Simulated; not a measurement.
# H2Ca6N6O, r2SCAN: a self-consistent calculation at fixed positions

Program: an electronic-structure code (development build), plane waves with its own PAW datasets. The cell is a known structure type with other elements put in, then strained and with its atoms displaced. It was generated, and needn't be a real material.

## Input

Lengths are in Å, energies in eV and positions fractional. Keys for the starting density, mixing and convergence are left out.

```yaml
crystal:
  lattice:
    - [4.679598, 2.658639, 3.148428]
    - [-4.489514, 2.574686, 2.943173]
    - [0.022337, -5.00176, 2.852024]
  atoms:
    - { symbol: H, position: [0.385925, 0.403639, 0.389153] }
    - { symbol: H, position: [0.615878, 0.622973, 0.633503] }
    - { symbol: Ca, position: [0.201807, 0.340923, 0.891504] }
    - { symbol: Ca, position: [0.891687, 0.195096, 0.357167] }
    - { symbol: Ca, position: [0.332696, 0.883922, 0.175339] }
    - { symbol: Ca, position: [0.772573, 0.647419, 0.126264] }
    - { symbol: Ca, position: [0.114238, 0.805004, 0.658819] }
    - { symbol: Ca, position: [0.665721, 0.107372, 0.77] }
    - { symbol: "N", position: [0.539406, 0.271993, 0.128155] }
    - { symbol: "N", position: [0.160081, 0.512178, 0.290542] }
    - { symbol: "N", position: [0.267878, 0.178722, 0.537506] }
    - { symbol: "N", position: [0.439889, 0.699479, 0.841418] }
    - { symbol: "N", position: [0.85412, 0.474026, 0.73179] }
    - { symbol: "N", position: [0.686307, 0.843121, 0.463132] }
    - { symbol: O, position: [0.004134, 0.993757, 0.975408] }
kpoints:
  mp_grid: { grid: [3, 3, 3], shift: [0.0, 0.0, 0.5] }
magnetization:
  spin_polarized: false
scf:
  occupations: { method: fermi_dirac }
  lower_state_search: "off"
hamiltonian:
  pseudopotentials: { kind: paw }
  xc: r2scan
basis:
  ecutwfc: 500
```

## Result

- Free energy: -13838.8151 eV per cell, -922.5877 eV per atom (its zero depends on the PAW datasets)
- Energy extrapolated to zero smearing: -13838.5691 eV per cell
- Valence electrons: 98
- k-points at the start of the run: 14
- Spin: not polarised

Electrons near each atom are the smooth valence density's integral over a sphere (radii in Å: H 0.66, Ca 1.40, N 1.02, O 0.95). The spheres may overlap, only waves up to 11 Å⁻¹ are summed, and the values aren't ionic charges.

| Atom | Electrons |
|---|---|
| H 1 | 0.42 |
| H 2 | 0.42 |
| Ca 3 | 8.71 |
| Ca 4 | 8.58 |
| Ca 5 | 8.60 |
| Ca 6 | 8.58 |
| Ca 7 | 8.66 |
| Ca 8 | 8.67 |
| N 9 | 4.55 |
| N 10 | 4.54 |
| N 11 | 4.56 |
| N 12 | 4.59 |
| N 13 | 4.57 |
| N 14 | 4.63 |
| O 15 | 5.66 |

Long-wave Fourier components of the smooth valence density, as its integral over the cell times exp(-iG·r), in electrons:

| h k l | d, Å | Re | Im |
|---|---|---|---|
| 1 0 0 | 6.122 | 6.63 | -1.27 |
| 0 1 0 | 5.833 | 6.41 | -0.59 |
| 0 0 1 | 5.652 | 6.77 | 2.36 |
| 1 -1 0 | 4.580 | -2.53 | 2.52 |
| 1 0 -1 | 4.470 | -5.65 | -3.69 |
| 0 1 -1 | 4.407 | -4.64 | -0.30 |
| 1 1 0 | 3.938 | -0.57 | -1.55 |
| 1 0 1 | 3.895 | -2.05 | -0.51 |
| 0 1 1 | 3.783 | -1.95 | 2.42 |
| 1 -1 1 | 3.587 | 5.11 | -3.99 |
| 1 1 -1 | 3.566 | 8.11 | -3.56 |
| 1 -1 -1 | 3.531 | 4.54 | -2.35 |
| 2 0 0 | 3.061 | -11.8 | -2.86 |
| 1 1 1 | 2.976 | -5.85 | 0.39 |

This state isn't known to be the ground state.
